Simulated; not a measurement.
# Ni4Ti2Sn2, PBE with spin-orbit coupling: a self-consistent calculation at fixed positions

Program: an electronic-structure code (development build), plane waves with its own PAW datasets. The cell matches entry 1538588 of the Crystallography Open Database, at 0.988 times its volume per atom.

## Input

Lengths are in Å, energies in eV and positions fractional. Keys for the starting density, mixing and convergence are left out.

```yaml
crystal:
  lattice:
    - [0.0, 6.064088, 6.064088]
    - [3.032044, 0.0, 3.032044]
    - [3.032044, 3.032044, 0.0]
  atoms:
    - { symbol: Ni, position: [0.125, 0.25, 0.25], spin: 2, spin_axis: [0.70711, 0.70711, 0.0] }
    - { symbol: Ni, position: [0.625, 0.25, 0.25], spin: 2, spin_axis: [0.70711, 0.70711, 0.0] }
    - { symbol: Ni, position: [0.375, 0.75, 0.75], spin: 2, spin_axis: [0.70711, 0.70711, 0.0] }
    - { symbol: Ni, position: [0.875, 0.75, 0.75], spin: 2, spin_axis: [0.70711, 0.70711, 0.0] }
    - { symbol: Ti, position: [0.25, 0.5, 0.5], spin: 1, spin_axis: [0.70711, 0.70711, 0.0] }
    - { symbol: Ti, position: [0.75, 0.5, 0.5], spin: 1, spin_axis: [0.70711, 0.70711, 0.0] }
    - { symbol: Sn, position: [0.0, 0.0, 0.0] }
    - { symbol: Sn, position: [0.5, 0.0, 0.0] }
kpoints:
  mp_grid: { grid: [3, 5, 5], shift: [0.5, 0.0, 0.0] }
magnetization:
  noncollinear: true
  spin_orbit: true
scf:
  occupations: { method: fermi_dirac }
hamiltonian:
  pseudopotentials: { kind: paw_fr }
  xc: pbe
basis:
  ecutwfc: 420
```

## Result

- Free energy: -40415.7995 eV per cell, -5051.9749 eV per atom (its zero depends on the PAW datasets)
- Energy extrapolated to zero smearing: -40415.7275 eV per cell
- Valence electrons: 124
- k-points at the start of the run: 38
- Spin: spinor wavefunctions, with every site's spin moment under 0.01 μB

Electrons near each atom are the smooth valence density's integral over a sphere (radii in Å: Ni 1.38, Ti 1.40, Sn 1.40). The spheres may overlap, only waves up to 11 Å⁻¹ are summed, and the values aren't ionic charges.

| Atom | Electrons |
|---|---|
| Ni 1 | 17.86 |
| Ni 2 | 17.86 |
| Ni 3 | 17.86 |
| Ni 4 | 17.86 |
| Ti 5 | 11.08 |
| Ti 6 | 11.08 |
| Sn 7 | 12.67 |
| Sn 8 | 12.67 |

Long-wave Fourier components of the smooth valence density, as its integral over the cell times exp(-iG·r), in electrons:

| h k l | d, Å | Re | Im |
|---|---|---|---|
| 0 0 1 | 3.501 | 2.12 | 0.00 |
| 0 1 0 | 3.501 | 2.12 | 0.00 |
| 2 0 0 | 3.501 | 2.12 | 0.00 |
| 2 1 1 | 3.501 | 2.12 | 0.00 |
| 0 1 1 | 3.032 | -23.7 | 0.00 |
| 2 0 1 | 3.032 | -23.7 | 0.00 |
| 2 1 0 | 3.032 | -23.7 | 0.00 |
| 0 1 -1 | 2.144 | 66.1 | 0.00 |
| 2 0 -1 | 2.144 | 66.1 | 0.00 |
| 2 1 2 | 2.144 | 66.1 | 0.00 |
| 2 2 1 | 2.144 | 66.1 | 0.00 |
| 2 -1 0 | 2.144 | 66.1 | 0.00 |
| 4 1 1 | 2.144 | 66.1 | 0.00 |
| 0 1 2 | 1.828 | 0.69 | 0.00 |

This state isn't known to be the ground state.
